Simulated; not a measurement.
# Ag3TeSb3, r2SCAN: a self-consistent calculation at fixed positions

Program: an electronic-structure code (development build), plane waves with its own PAW datasets. The system is an isolated atom, molecule or cluster in a periodic box.

## Input

Lengths are in Å, energies in eV and positions fractional. Keys for the starting density, mixing and convergence are left out.

```yaml
crystal:
  lattice:
    - [12.121469, 0.0, 0.0]
    - [0.0, 12.121469, 0.0]
    - [0.0, 0.0, 12.121469]
  atoms:
    - { symbol: Ag, position: [0.327971797, 0.400679358, 0.359570947] }
    - { symbol: Ag, position: [0.5, 0.698641284, 0.359570947] }
    - { symbol: Te, position: [0.5, 0.5, 0.5] }
    - { symbol: Ag, position: [0.672028203, 0.400679358, 0.359570947] }
    - { symbol: Sb, position: [0.327971797, 0.599320642, 0.640496475] }
    - { symbol: Sb, position: [0.5, 0.301358716, 0.640496475] }
    - { symbol: Sb, position: [0.672028203, 0.599320642, 0.640496475] }
kpoints:
  mp_grid: { grid: [1, 1, 1], shift: [0.0, 0.0, 0.0] }
magnetization:
  spin_polarized: false
scf:
  occupations: { method: cold, width: 0.0113 }
  lower_state_search: "off"
hamiltonian:
  pseudopotentials: { kind: paw }
  xc: r2scan
basis:
  ecutwfc: 500
```

## Result

- Free energy: -49290.4566 eV per cell, -7041.4938 eV per atom (its zero depends on the PAW datasets)
- Energy extrapolated to zero smearing: -49290.4540 eV per cell
- Valence electrons: 118
- k-points at the start of the run: 1
- Spin: not polarised

Electrons near each atom are the smooth valence density's integral over a sphere (radii in Å: Ag 1.40, Te 1.40, Sb 1.40). The spheres may overlap, only waves up to 11 Å⁻¹ are summed, and the values aren't ionic charges.

| Atom | Electrons |
|---|---|
| Ag 1 | 17.82 |
| Ag 2 | 17.82 |
| Te 3 | 13.99 |
| Ag 4 | 17.82 |
| Sb 5 | 12.82 |
| Sb 6 | 12.82 |
| Sb 7 | 12.82 |

Long-wave Fourier components of the smooth valence density, as its integral over the cell times exp(-iG·r), in electrons:

| h k l | d, Å | Re | Im |
|---|---|---|---|
| 0 0 1 | 12.121 | -78.0 | -9.20 |
| 0 1 0 | 12.121 | -79.1 | -0.90 |
| 1 0 0 | 12.121 | -79.2 | 0.00 |
| 0 1 1 | 8.571 | 48.5 | 6.60 |
| 0 1 -1 | 8.571 | 59.3 | -5.47 |
| 1 0 1 | 8.571 | 54.0 | 6.04 |
| 1 0 -1 | 8.571 | 54.0 | -6.04 |
| 1 1 0 | 8.571 | 49.2 | -1.60 |
| 1 -1 0 | 8.571 | 49.2 | 1.60 |
| 1 1 1 | 6.998 | -44.7 | -2.38 |
| 1 1 -1 | 6.998 | -26.0 | 4.40 |
| 1 -1 1 | 6.998 | -26.0 | -4.40 |
| 1 -1 -1 | 6.998 | -44.7 | 2.38 |
| 0 0 2 | 6.061 | -3.34 | 12.3 |

This state isn't known to be the ground state.
